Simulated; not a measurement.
# Cd4As8, r2SCAN: a self-consistent calculation at fixed positions

Program: an electronic-structure code (development build), plane waves with its own PAW datasets. The cell is a known structure type with other elements put in, at an estimated volume. It was generated, and needn't be a real material.

## Input

Lengths are in Å, energies in eV and positions fractional. Keys for the starting density, mixing and convergence are left out.

```yaml
crystal:
  lattice:
    - [6.660867, 0.0, 0.0]
    - [0.0, 5.420131, 0.0]
    - [3.328559, 0.0, 7.671103]
  atoms:
    - { symbol: Cd, position: [0.74008, 0.45036, 0.39671] }
    - { symbol: Cd, position: [0.75992, 0.95036, 0.10329] }
    - { symbol: Cd, position: [0.25992, 0.54964, 0.60329] }
    - { symbol: Cd, position: [0.24008, 0.04964, 0.89671] }
    - { symbol: As, position: [0.5782, 0.7688, 0.6989] }
    - { symbol: As, position: [0.9218, 0.2688, 0.8011] }
    - { symbol: As, position: [0.4218, 0.2312, 0.3011] }
    - { symbol: As, position: [0.0782, 0.7312, 0.1989] }
    - { symbol: As, position: [0.8274, 0.0953, 0.5828] }
    - { symbol: As, position: [0.6726, 0.5953, 0.9172] }
    - { symbol: As, position: [0.1726, 0.9047, 0.4172] }
    - { symbol: As, position: [0.3274, 0.4047, 0.0828] }
kpoints:
  mp_grid: { grid: [3, 4, 3], shift: [0.0, 0.5, 0.5] }
magnetization:
  spin_polarized: false
scf:
  occupations: { method: gaussian, width: 0.2637 }
  lower_state_search: "off"
hamiltonian:
  pseudopotentials: { kind: paw }
  xc: r2scan
basis:
  ecutwfc: 500
```

## Result

- Free energy: -71987.2600 eV per cell, -5998.9383 eV per atom (its zero depends on the PAW datasets)
- Energy extrapolated to zero smearing: -71987.1652 eV per cell
- Valence electrons: 200
- k-points at the start of the run: 10
- Spin: not polarised

Electrons near each atom are the smooth valence density's integral over a sphere (radii in Å: Cd 1.40, As 1.40). The spheres may overlap, only waves up to 11 Å⁻¹ are summed, and the values aren't ionic charges.

| Atom | Electrons |
|---|---|
| Cd 1 | 18.74 |
| Cd 2 | 18.74 |
| Cd 3 | 18.74 |
| Cd 4 | 18.74 |
| As 5 | 14.25 |
| As 6 | 14.25 |
| As 7 | 14.25 |
| As 8 | 14.25 |
| As 9 | 14.31 |
| As 10 | 14.31 |
| As 11 | 14.31 |
| As 12 | 14.31 |

Long-wave Fourier components of the smooth valence density, as the integral over the cell of the density times exp(-iG·r), in electrons:

| h k l | d, Å | Re | Im |
|---|---|---|---|
| 1 0 1 | 6.109 | -7.48 | 0.00 |
| 0 1 1 | 4.427 | 12.9 | 0.00 |
| 0 1 -1 | 4.427 | 12.9 | 0.00 |
| 1 0 -1 | 4.057 | 0.87 | 0.00 |
| 1 1 0 | 4.055 | 17.0 | 0.00 |
| 1 -1 0 | 4.055 | 17.0 | 0.00 |
| 1 1 1 | 4.054 | 17.3 | 0.00 |
| 1 -1 1 | 4.054 | -17.3 | 0.00 |
| 0 0 2 | 3.836 | 3.03 | 0.00 |
| 1 1 -1 | 3.248 | -67.2 | 0.00 |
| 1 -1 -1 | 3.248 | 67.2 | 0.00 |
| 1 1 2 | 3.247 | 92.3 | 0.00 |
| 1 -1 2 | 3.247 | 92.3 | 0.00 |
| 0 1 2 | 3.131 | 20.9 | 0.00 |

This state isn't known to be the ground state.
